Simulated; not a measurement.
# Ge2S2Re2, a composed functional: a self-consistent calculation at fixed positions

Program: an electronic-structure code (development build), plane waves with its own PAW datasets. The cell is a known structure type with other elements put in, at an estimated volume. It was generated, and needn't be a real material.

## Input

Lengths are in Å, energies in eV and positions fractional. Keys for the starting density, mixing and convergence are left out.

```yaml
crystal:
  lattice:
    - [3.57628, 0.0, 0.0]
    - [0.0, 3.57628, 0.0]
    - [0.0, 0.0, 7.793459]
  atoms:
    - { symbol: Ge, position: [0.0, 0.5, 0.632] }
    - { symbol: Ge, position: [0.5, 0.0, 0.368] }
    - { symbol: S, position: [0.0, 0.0, 0.0] }
    - { symbol: S, position: [0.5, 0.5, 0.0] }
    - { symbol: Re, position: [0.0, 0.5, 0.2888], spin: 2.0 }
    - { symbol: Re, position: [0.5, 0.0, 0.7112], spin: 2.0 }
kpoints:
  mp_grid: { grid: [5, 5, 3], shift: [0, 0, 0] }
magnetization:
  spin_polarized: true
scf:
  occupations: { method: fermi_dirac }
hamiltonian:
  pseudopotentials: { kind: paw }
  xc: { exchange: pbesol, correlation: pbesol, exx: { coeff: 0.092 } }
basis:
  ecutwfc: 420
```

## Result

- Free energy: -31785.2979 eV per cell, -5297.5496 eV per atom (its zero depends on the PAW datasets)
- Energy extrapolated to zero smearing: -31785.2547 eV per cell
- Valence electrons: 70
- k-points at the start of the run: 12
- Spin: collinear, with every site's spin moment under 0.01 μB

Electrons near each atom are the smooth valence density's integral over a sphere (radii in Å: Ge 1.40, S 1.32, Re 1.40). The spheres may overlap, only waves up to 11 Å⁻¹ are summed, and the values aren't ionic charges.

| Atom | Electrons |
|---|---|
| Ge 1 | 13.15 |
| Ge 2 | 13.15 |
| S 3 | 5.23 |
| S 4 | 5.23 |
| Re 5 | 13.57 |
| Re 6 | 13.57 |

Long-wave Fourier components of the smooth valence density, as its integral over the cell times exp(-iG·r), in electrons:

| h k l | d, Å | Re | Im |
|---|---|---|---|
| 0 0 1 | 7.793 | -13.8 | 0.00 |
| 0 0 2 | 3.897 | -12.8 | 0.00 |
| 0 1 1 | 3.250 | 0.00 | 2.40 |
| 0 1 -1 | 3.250 | 0.00 | -2.40 |
| 1 0 1 | 3.250 | 0.00 | -2.40 |
| 1 0 -1 | 3.250 | 0.00 | 2.40 |
| 0 1 2 | 2.635 | 0.00 | 11.1 |
| 0 1 -2 | 2.635 | 0.00 | -11.1 |
| 1 0 2 | 2.635 | 0.00 | -11.1 |
| 1 0 -2 | 2.635 | 0.00 | 11.1 |
| 0 0 3 | 2.598 | 27.1 | 0.00 |
| 1 1 0 | 2.529 | -27.1 | 0.00 |
| 1 -1 0 | 2.529 | -27.1 | 0.00 |
| 1 1 1 | 2.405 | 17.5 | 0.00 |

This state isn't known to be the ground state.
